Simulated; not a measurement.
# YbGe2Ir2, PBE: a self-consistent calculation at fixed positions

Program: an electronic-structure code (development build), plane waves with its own PAW datasets. The cell is a known structure type with other elements put in, at an estimated volume. It was generated, and needn't be a real material.

## Input

Lengths are in Å, energies in eV and positions fractional. Keys for the starting density, mixing and convergence are left out.

```yaml
crystal:
  lattice:
    - [0.0, 4.242754, 0.0]
    - [4.242754, 0.0, 0.0]
    - [2.121377, 2.121377, -4.95224]
  atoms:
    - { symbol: Yb, position: [0.0, 0.0, 0.0] }
    - { symbol: Ge, position: [0.375, 0.375, 0.25] }
    - { symbol: Ge, position: [0.625, 0.625, 0.75] }
    - { symbol: Ir, position: [0.75, 0.25, 0.5] }
    - { symbol: Ir, position: [0.25, 0.75, 0.5] }
kpoints:
  mp_grid: { grid: [5, 5, 4], shift: [0.0, 0.0, 0.0] }
magnetization:
  spin_polarized: false
scf:
  occupations: { method: fermi_dirac, width: 0.0108 }
  lower_state_search: "off"
hamiltonian:
  pseudopotentials: { kind: paw }
  xc: pbe
basis:
  ecutwfc: 420
```

## Result

- Free energy: -46258.8508 eV per cell, -9251.7702 eV per atom (its zero depends on the PAW datasets)
- Energy extrapolated to zero smearing: -46258.8502 eV per cell
- Valence electrons: 86
- k-points at the start of the run: 33
- Spin: not polarised

Electrons near each atom are the smooth valence density's integral over a sphere (radii in Å: Yb 1.40, Ge 1.40, Ir 1.40). The spheres may overlap, only waves up to 11 Å⁻¹ are summed, and the values aren't ionic charges.

| Atom | Electrons |
|---|---|
| Yb 1 | 22.00 |
| Ge 2 | 13.56 |
| Ge 3 | 13.56 |
| Ir 4 | 16.18 |
| Ir 5 | 16.18 |

Long-wave Fourier components of the smooth valence density, as its integral over the cell times exp(-iG·r), in electrons:

| h k l | d, Å | Re | Im |
|---|---|---|---|
| 0 0 1 | 4.952 | -7.28 | 0.00 |
| 0 1 0 | 3.900 | 3.20 | 0.00 |
| 0 1 1 | 3.900 | 3.20 | 0.00 |
| 1 0 0 | 3.900 | 3.20 | 0.00 |
| 1 0 1 | 3.900 | 3.20 | 0.00 |
| 1 1 1 | 3.000 | 15.8 | 0.00 |
| 1 -1 0 | 3.000 | 15.8 | 0.00 |
| 0 1 2 | 2.606 | 27.5 | 0.00 |
| 0 1 -1 | 2.606 | 27.5 | 0.00 |
| 1 0 2 | 2.606 | 27.5 | 0.00 |
| 1 0 -1 | 2.606 | 27.5 | 0.00 |
| 1 1 0 | 2.566 | 31.5 | 0.00 |
| 1 1 2 | 2.566 | 31.5 | 0.00 |
| 1 -1 1 | 2.566 | 31.5 | 0.00 |

This state isn't known to be the ground state.
